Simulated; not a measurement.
# Mn2P2Mg2, a composed functional: a self-consistent calculation at fixed positions

Program: an electronic-structure code (development build), plane waves with its own PAW datasets. The cell is a known structure type with other elements put in, at an estimated volume. It was generated, and needn't be a real material.

## Input

Lengths are in Å, energies in eV and positions fractional. Keys for the starting density, mixing and convergence are left out.

```yaml
crystal:
  lattice:
    - [3.625832, 0.0, 0.0]
    - [0.0, 3.625832, 0.0]
    - [0.0, 0.0, 6.76125]
  atoms:
    - { symbol: Mn, position: [0.0, 0.0, 0.0] }
    - { symbol: Mn, position: [0.5, 0.5, 0.0] }
    - { symbol: P, position: [0.0, 0.5, 0.1764] }
    - { symbol: P, position: [0.5, 0.0, 0.8236] }
    - { symbol: Mg, position: [0.0, 0.5, 0.6414] }
    - { symbol: Mg, position: [0.5, 0.0, 0.3586] }
kpoints:
  mp_grid: { grid: [3, 3, 2], shift: [0, 0, 0] }
magnetization:
  spin_polarized: false
scf:
  occupations: { method: fermi_dirac }
hamiltonian:
  pseudopotentials: { kind: paw }
  xc:
    exchange: hjs_pbesol
    correlation: pbesol
    exx: { coeff: 0.228, omega: 0.294 }
basis:
  ecutwfc: 420
```

## Result

The hybrid ran on the mesh above. Its free energy and density were then corrected to a 5×5×3 mesh, by adding the change that a PBEsol run showed between the two meshes.

- Free energy: -13071.3066 eV per cell, -2178.5511 eV per atom (its zero depends on the PAW datasets)
- Valence electrons: 60
- k-points at the start of the run: 6
- Spin: not polarised

Electrons near each atom are the smooth valence density's integral over a sphere (radii in Å: Mn 1.40, P 1.39, Mg 1.40). The spheres may overlap, only waves up to 11 Å⁻¹ are summed, and the values aren't ionic charges.

| Atom | Electrons |
|---|---|
| Mn 1 | 15.70 |
| Mn 2 | 15.70 |
| P 3 | 5.37 |
| P 4 | 5.37 |
| Mg 5 | 8.89 |
| Mg 6 | 8.89 |

Long-wave Fourier components of the smooth valence density, as its integral over the cell times exp(-iG·r), in electrons:

| h k l | d, Å | Re | Im |
|---|---|---|---|
| 0 0 1 | 6.761 | 20.0 | 0.00 |
| 0 0 2 | 3.381 | 16.7 | 0.00 |
| 0 1 1 | 3.195 | 0.00 | -7.63 |
| 0 1 -1 | 3.195 | 0.00 | 7.63 |
| 1 0 1 | 3.195 | 0.00 | 7.63 |
| 1 0 -1 | 3.195 | 0.00 | -7.63 |
| 1 1 0 | 2.564 | 3.26 | 0.00 |
| 1 -1 0 | 2.564 | 3.26 | 0.00 |
| 0 1 2 | 2.473 | 0.00 | 14.2 |
| 0 1 -2 | 2.473 | 0.00 | -14.2 |
| 1 0 2 | 2.473 | 0.00 | -14.2 |
| 1 0 -2 | 2.473 | 0.00 | 14.2 |
| 1 1 1 | 2.397 | 24.9 | 0.00 |
| 1 1 -1 | 2.397 | 24.9 | 0.00 |

This state isn't known to be the ground state.
